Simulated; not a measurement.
# BaGd2CoO5, r2SCAN: a self-consistent calculation at fixed positions

Program: an electronic-structure code (development build), plane waves with its own PAW datasets. The cell matches entry 2002134 of the Crystallography Open Database, at 1.030 times its volume per atom.

## Input

Lengths are in Å, energies in eV and positions fractional. Keys for the starting density, mixing and convergence are left out.

```yaml
crystal:
  lattice:
    - [0.0, 5.918573, 0.0]
    - [3.807683, 0.0, 0.0]
    - [1.903841, 2.959286, -5.868073]
  atoms:
    - { symbol: Ba, position: [0.0, 0.0, 0.0] }
    - { symbol: Gd, position: [0.7033, 0.2033, 0.5934] }
    - { symbol: Gd, position: [0.2967, 0.7967, 0.4066] }
    - { symbol: Co, position: [0.5, 0.5, 0.0] }
    - { symbol: O, position: [0.5, 0.0, 0.0] }
    - { symbol: O, position: [0.109, 0.351, 0.298] }
    - { symbol: O, position: [0.593, 0.351, 0.298] }
    - { symbol: O, position: [0.891, 0.649, 0.702] }
    - { symbol: O, position: [0.407, 0.649, 0.702] }
kpoints:
  mp_grid: { grid: [4, 5, 3], shift: [0.5, 0.0, 0.0] }
magnetization:
  spin_polarized: false
scf:
  occupations: { method: fermi_dirac }
  lower_state_search: standard
hamiltonian:
  pseudopotentials: { kind: paw }
  xc: r2scan
basis:
  ecutwfc: 500
```

## Result

- Free energy: -32626.7689 eV per cell, -3625.1965 eV per atom (its zero depends on the PAW datasets)
- Energy extrapolated to zero smearing: -32626.5338 eV per cell
- Valence electrons: 93
- k-points at the start of the run: 30
- Spin: not polarised

Electrons near each atom are the smooth valence density's integral over a sphere (radii in Å: Ba 1.40, Gd 1.40, Co 1.39, O 0.95). The spheres may overlap, only waves up to 11 Å⁻¹ are summed, and the values aren't ionic charges.

| Atom | Electrons |
|---|---|
| Ba 1 | 7.33 |
| Gd 2 | 15.87 |
| Gd 3 | 15.87 |
| Co 4 | 16.78 |
| O 5 | 5.78 |
| O 6 | 5.65 |
| O 7 | 5.65 |
| O 8 | 5.65 |
| O 9 | 5.65 |

Long-wave Fourier components of the smooth valence density, as its integral over the cell times exp(-iG·r), in electrons:

| h k l | d, Å | Re | Im |
|---|---|---|---|
| 0 0 1 | 5.868 | -3.65 | 0.00 |
| 1 0 0 | 5.285 | -23.1 | 0.00 |
| 1 0 1 | 5.285 | -23.1 | 0.00 |
| 0 1 0 | 3.622 | -8.91 | 0.00 |
| 0 1 1 | 3.622 | -8.91 | 0.00 |
| 1 0 2 | 3.264 | 4.50 | 0.00 |
| 1 0 -1 | 3.264 | 4.51 | 0.00 |
| 1 -1 0 | 3.202 | -9.41 | 0.00 |
| 1 1 1 | 3.202 | -9.41 | 0.00 |
| 2 0 1 | 2.959 | 22.9 | 0.00 |
| 0 0 2 | 2.934 | 13.3 | 0.00 |
| 1 1 2 | 2.811 | 27.1 | 0.00 |
| 1 -1 1 | 2.811 | 27.1 | 0.00 |
| 1 -1 -1 | 2.811 | 27.0 | 0.00 |

This state isn't known to be the ground state.
